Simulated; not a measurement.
# AgEu, a composed functional: a self-consistent calculation at fixed positions

Program: an electronic-structure code (development build), plane waves with its own PAW datasets. The cell is a known structure type with other elements put in, then strained and with its atoms displaced. It was generated, and needn't be a real material.

## Input

Lengths are in Å, energies in eV and positions fractional. Keys for the starting density, mixing and convergence are left out.

```yaml
crystal:
  lattice:
    - [3.674121, 0.019687, 0.016267]
    - [0.019687, 3.870124, -0.035039]
    - [0.016267, -0.035039, 3.588832]
  atoms:
    - { symbol: Ag, position: [0.016379, 0.978345, 0.986892] }
    - { symbol: Eu, position: [0.494813, 0.626328, 0.467932] }
kpoints:
  mp_grid: { grid: [5, 5, 5], shift: [0.5, 0.0, 0.0] }
magnetization:
  spin_polarized: false
scf:
  occupations: { method: fermi_dirac }
  lower_state_search: "off"
hamiltonian:
  pseudopotentials: { kind: paw }
  xc: { exchange: rpbe, correlation: lyp }
basis:
  ecutwfc: 420
```

## Result

- Free energy: -16358.5978 eV per cell, -8179.2989 eV per atom (its zero depends on the PAW datasets)
- Energy extrapolated to zero smearing: -16358.1674 eV per cell
- Valence electrons: 36
- k-points at the start of the run: 63
- Spin: not polarised

Electrons near each atom are the smooth valence density's integral over a sphere (radii in Å: Ag 1.40, Eu 1.40). The spheres may overlap, only waves up to 11 Å⁻¹ are summed, and the values aren't ionic charges.

| Atom | Electrons |
|---|---|
| Ag 1 | 18.19 |
| Eu 2 | 14.84 |

Long-wave Fourier components of the smooth valence density, as its integral over the cell times exp(-iG·r), in electrons:

| h k l | d, Å | Re | Im |
|---|---|---|---|
| 0 1 0 | 3.869 | 6.43 | 10.4 |
| 1 0 0 | 3.674 | 3.04 | -1.85 |
| 0 0 1 | 3.588 | 3.29 | -1.05 |
| 1 1 0 | 2.678 | 17.8 | -5.58 |
| 0 1 -1 | 2.656 | 16.1 | -6.57 |
| 1 -1 0 | 2.650 | 16.9 | 3.58 |
| 0 1 1 | 2.607 | 17.9 | -2.26 |
| 1 0 1 | 2.579 | 19.2 | 1.70 |
| 1 0 -1 | 2.555 | 19.0 | -3.42 |
| 1 1 -1 | 2.153 | 5.25 | 5.08 |
| 1 -1 1 | 2.152 | 5.50 | -7.19 |
| 1 1 1 | 2.140 | 3.33 | 4.58 |
| 1 -1 -1 | 2.112 | 3.12 | -6.64 |
| 0 2 0 | 1.935 | 7.50 | -3.41 |

A later search on this cell and these settings reached a state 88 meV per atom lower, so the state above isn't the ground state.
